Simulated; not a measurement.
# Os4, r2SCAN: a self-consistent calculation at fixed positions

Program: an electronic-structure code (development build), plane waves with its own PAW datasets. The cell is strained, with displaced atoms. It was generated, and needn't be a real material.

## Input

Lengths are in Å, energies in eV and positions fractional. Keys for the starting density, mixing and convergence are left out.

```yaml
crystal:
  lattice:
    - [4.122368, 2.401971, -0.072646]
    - [-1.33077, 2.326883, -0.027217]
    - [-0.035888, -0.070373, 4.383649]
  atoms:
    - { symbol: Os, position: [0.13833, 0.43396, 0.226431] }
    - { symbol: Os, position: [0.696736, 0.029895, 0.258614] }
    - { symbol: Os, position: [0.327754, 0.061715, 0.722696] }
    - { symbol: Os, position: [0.847639, 0.486722, 0.752072] }
kpoints:
  mp_grid: { grid: [4, 7, 4], shift: [0.0, 0.0, 0.5] }
magnetization:
  spin_polarized: false
scf:
  occupations: { method: fermi_dirac }
  lower_state_search: "off"
hamiltonian:
  pseudopotentials: { kind: paw }
  xc: r2scan
basis:
  ecutwfc: 500
```

## Result

- Free energy: -45589.0013 eV per cell, -11397.2503 eV per atom (its zero depends on the PAW datasets)
- Energy extrapolated to zero smearing: -45588.9658 eV per cell
- Valence electrons: 64
- k-points at the start of the run: 56
- Spin: not polarised

Electrons near each atom are the smooth valence density's integral over a sphere (radii in Å: Os 1.40). The spheres may overlap, only waves up to 11 Å⁻¹ are summed, and the values aren't ionic charges.

| Atom | Electrons |
|---|---|
| Os 1 | 15.44 |
| Os 2 | 15.34 |
| Os 3 | 15.18 |
| Os 4 | 15.38 |

Long-wave Fourier components of the smooth valence density, as its integral over the cell times exp(-iG·r), in electrons:

| h k l | d, Å | Re | Im |
|---|---|---|---|
| 1 0 0 | 4.769 | 5.34 | 1.46 |
| 0 0 1 | 4.381 | -0.78 | -0.02 |
| 1 0 -1 | 3.276 | -0.41 | 1.94 |
| 1 0 1 | 3.179 | 4.27 | -1.93 |
| 0 1 0 | 2.680 | -0.04 | -8.47 |
| 2 0 0 | 2.385 | -12.6 | 1.14 |
| 1 1 0 | 2.344 | -15.4 | -0.52 |
| 1 -1 0 | 2.329 | -9.98 | 0.43 |
| 0 1 -1 | 2.307 | -1.51 | 1.16 |
| 0 1 1 | 2.266 | -3.10 | -0.95 |
| 0 0 2 | 2.191 | -23.2 | -2.94 |
| 2 0 -1 | 2.122 | 19.6 | -1.69 |
| 1 1 -1 | 2.095 | -16.1 | 1.86 |
| 2 0 1 | 2.068 | -17.4 | -0.98 |

This state isn't known to be the ground state.
